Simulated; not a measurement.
# Br6HfCs2, a composed functional: a self-consistent calculation at fixed positions

Program: an electronic-structure code (development build), plane waves with its own PAW datasets. The cell is a known structure type with other elements put in, at an estimated volume. It was generated, and needn't be a real material.

## Input

Lengths are in Å, energies in eV and positions fractional. Keys for the starting density, mixing and convergence are left out.

```yaml
crystal:
  lattice:
    - [0.0, 5.425946, 5.425946]
    - [5.425946, 0.0, 5.425946]
    - [5.425946, 5.425946, 0.0]
  atoms:
    - { symbol: Br, position: [0.7563, 0.2437, 0.2437] }
    - { symbol: Br, position: [0.2437, 0.7563, 0.2437] }
    - { symbol: Br, position: [0.2437, 0.7563, 0.7563] }
    - { symbol: Br, position: [0.7563, 0.2437, 0.7563] }
    - { symbol: Br, position: [0.2437, 0.2437, 0.7563] }
    - { symbol: Br, position: [0.7563, 0.7563, 0.2437] }
    - { symbol: Hf, position: [0.0, 0.0, 0.0] }
    - { symbol: Cs, position: [0.25, 0.25, 0.25] }
    - { symbol: Cs, position: [0.75, 0.75, 0.75] }
kpoints:
  mp_grid: { grid: [3, 3, 3], shift: [0.0, 0.0, 0.0] }
magnetization:
  spin_polarized: false
scf:
  occupations: { method: fermi_dirac }
  lower_state_search: "off"
hamiltonian:
  pseudopotentials: { kind: paw }
  xc: { exchange: r2scan, correlation: pbe }
basis:
  ecutwfc: 500
```

## Result

- Free energy: -43874.1775 eV per cell, -4874.9086 eV per atom (its zero depends on the PAW datasets)
- Energy extrapolated to zero smearing: -43874.1775 eV per cell
- Valence electrons: 86
- k-points at the start of the run: 4
- Spin: not polarised

Electrons near each atom are the smooth valence density's integral over a sphere (radii in Å: Br 1.40, Hf 1.40, Cs 1.40). The spheres may overlap, only waves up to 11 Å⁻¹ are summed, and the values aren't ionic charges.

| Atom | Electrons |
|---|---|
| Br 1 | 6.16 |
| Br 2 | 6.16 |
| Br 3 | 6.16 |
| Br 4 | 6.16 |
| Br 5 | 6.16 |
| Br 6 | 6.16 |
| Hf 7 | 23.71 |
| Cs 8 | 6.69 |
| Cs 9 | 6.69 |

Long-wave Fourier components of the smooth valence density, as its integral over the cell times exp(-iG·r), in electrons:

| h k l | d, Å | Re | Im |
|---|---|---|---|
| 0 0 1 | 6.265 | 24.4 | 0.00 |
| 0 1 0 | 6.265 | 24.4 | 0.00 |
| 1 0 0 | 6.265 | 24.4 | 0.00 |
| 1 1 1 | 6.265 | 24.4 | 0.00 |
| 0 1 1 | 5.426 | 20.9 | 0.00 |
| 1 0 1 | 5.426 | 20.9 | 0.00 |
| 1 1 0 | 5.426 | 20.9 | 0.00 |
| 0 1 -1 | 3.837 | 20.2 | 0.00 |
| 1 0 -1 | 3.837 | 20.2 | 0.00 |
| 1 1 2 | 3.837 | 20.2 | 0.00 |
| 1 2 1 | 3.837 | 20.2 | 0.00 |
| 1 -1 0 | 3.837 | 20.2 | 0.00 |
| 2 1 1 | 3.837 | 20.2 | 0.00 |
| 0 1 2 | 3.272 | 17.9 | 0.00 |

This state isn't known to be the ground state.
